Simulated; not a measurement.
# Mo2Zn2In8, r2SCAN: a self-consistent calculation at fixed positions

Program: an electronic-structure code (development build), plane waves with its own PAW datasets. The cell is a known structure type with other elements put in, at an estimated volume. It was generated, and needn't be a real material.

## Input

Lengths are in Å, energies in eV and positions fractional. Keys for the starting density, mixing and convergence are left out.

```yaml
crystal:
  lattice:
    - [5.998771, 0.0, 0.0]
    - [0.0, 7.326724, 0.0]
    - [-0.033939, 0.0, 6.251504]
  atoms:
    - { symbol: Mo, position: [0.0, 0.8119, 0.25] }
    - { symbol: Mo, position: [0.0, 0.1881, 0.75] }
    - { symbol: Zn, position: [0.5, 0.69182, 0.75] }
    - { symbol: Zn, position: [0.5, 0.30818, 0.25] }
    - { symbol: In, position: [0.2538, 0.6236, 0.4014] }
    - { symbol: In, position: [0.7462, 0.6236, 0.0986] }
    - { symbol: In, position: [0.7462, 0.3764, 0.5986] }
    - { symbol: In, position: [0.2538, 0.3764, 0.9014] }
    - { symbol: In, position: [0.7835, 0.895, 0.5603] }
    - { symbol: In, position: [0.2165, 0.895, 0.9397] }
    - { symbol: In, position: [0.2165, 0.105, 0.4397] }
    - { symbol: In, position: [0.7835, 0.105, 0.0603] }
kpoints:
  mp_grid: { grid: [3, 3, 3], shift: [0.5, 0.5, 0.5] }
magnetization:
  spin_polarized: false
scf:
  occupations: { method: cold, width: 0.011 }
  lower_state_search: "off"
hamiltonian:
  pseudopotentials: { kind: paw }
  xc: r2scan
basis:
  ecutwfc: 500
```

## Result

- Free energy: -61468.2072 eV per cell, -5122.3506 eV per atom (its zero depends on the PAW datasets)
- Energy extrapolated to zero smearing: -61468.2070 eV per cell
- Valence electrons: 156
- k-points at the start of the run: 10
- Spin: not polarised

Electrons near each atom are the smooth valence density's integral over a sphere (radii in Å: Mo 1.40, Zn 1.40, In 1.40). The spheres may overlap, only waves up to 11 Å⁻¹ are summed, and the values aren't ionic charges.

| Atom | Electrons |
|---|---|
| Mo 1 | 13.49 |
| Mo 2 | 13.49 |
| Zn 3 | 11.41 |
| Zn 4 | 11.41 |
| In 5 | 11.72 |
| In 6 | 11.72 |
| In 7 | 11.72 |
| In 8 | 11.72 |
| In 9 | 11.68 |
| In 10 | 11.68 |
| In 11 | 11.68 |
| In 12 | 11.68 |

Long-wave Fourier components of the smooth valence density, as its integral over the cell times exp(-iG·r), in electrons:

| h k l | d, Å | Re | Im |
|---|---|---|---|
| 0 1 0 | 7.327 | 5.17 | 0.00 |
| 1 0 0 | 5.999 | 10.6 | 0.00 |
| 0 1 1 | 4.756 | 8.70 | 0.00 |
| 0 1 -1 | 4.756 | -8.70 | 0.00 |
| 1 1 0 | 4.641 | 22.7 | 0.00 |
| 1 -1 0 | 4.641 | 22.7 | 0.00 |
| 1 1 -1 | 3.734 | -33.6 | 0.00 |
| 1 -1 -1 | 3.734 | 33.6 | 0.00 |
| 1 1 1 | 3.719 | 32.7 | 0.00 |
| 1 -1 1 | 3.719 | -32.7 | 0.00 |
| 0 2 0 | 3.663 | -18.0 | 0.00 |
| 0 2 1 | 3.161 | -6.46 | 0.00 |
| 0 2 -1 | 3.161 | 6.46 | 0.00 |
| 1 2 0 | 3.127 | 2.85 | 0.00 |

This state isn't known to be the ground state.
